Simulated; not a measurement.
# HgSe, r2SCAN: a self-consistent calculation at fixed positions

Program: an electronic-structure code (development build), plane waves with its own PAW datasets. The system is an isolated atom, molecule or cluster in a periodic box.

## Input

Lengths are in Å, energies in eV and positions fractional. Keys for the starting density, mixing and convergence are left out.

```yaml
crystal:
  lattice:
    - [10.247994, 0.0, 0.0]
    - [0.0, 12.723024, 0.0]
    - [0.0, 0.0, 11.70431]
  atoms:
    - { symbol: Hg, position: [0.22832, 0.549463, 0.673269] }
    - { symbol: Se, position: [0.03664, 0.61761, 0.867714] }
kpoints:
  mp_grid: { grid: [1, 1, 1], shift: [0.0, 0.0, 0.0] }
magnetization:
  spin_polarized: false
scf:
  occupations: { method: fermi_dirac }
  lower_state_search: "off"
hamiltonian:
  pseudopotentials: { kind: paw }
  xc: r2scan
basis:
  ecutwfc: 500
```

## Result

- Free energy: -19302.5502 eV per cell, -9651.2751 eV per atom (its zero depends on the PAW datasets)
- Energy extrapolated to zero smearing: -19302.3818 eV per cell
- Valence electrons: 36
- k-points at the start of the run: 1
- Spin: not polarised

Electrons near each atom are the smooth valence density's integral over a sphere (radii in Å: Hg 1.40, Se 1.40). The spheres may overlap, only waves up to 11 Å⁻¹ are summed, and the values aren't ionic charges.

| Atom | Electrons |
|---|---|
| Hg 1 | 18.42 |
| Se 2 | 14.54 |

Long-wave Fourier components of the smooth valence density, as its integral over the cell times exp(-iG·r), in electrons:

| h k l | d, Å | Re | Im |
|---|---|---|---|
| 0 1 0 | 12.723 | -30.0 | 16.5 |
| 0 0 1 | 11.704 | 1.66 | 28.6 |
| 1 0 0 | 10.248 | 17.7 | -22.3 |
| 0 1 1 | 8.614 | -12.0 | -19.8 |
| 0 1 -1 | 8.614 | 13.3 | 28.3 |
| 1 1 0 | 7.981 | -5.32 | 30.6 |
| 1 -1 0 | 7.981 | -21.2 | 9.30 |
| 1 0 1 | 7.710 | 27.3 | 19.1 |
| 1 0 -1 | 7.710 | -9.95 | -6.97 |
| 1 1 1 | 6.594 | -31.5 | -3.41 |
| 1 1 -1 | 6.594 | 17.5 | 3.36 |
| 1 -1 1 | 6.594 | -14.0 | -28.5 |
| 1 -1 -1 | 6.594 | 3.90 | 4.09 |
| 0 2 0 | 6.362 | 15.8 | -24.8 |

This state isn't known to be the ground state.
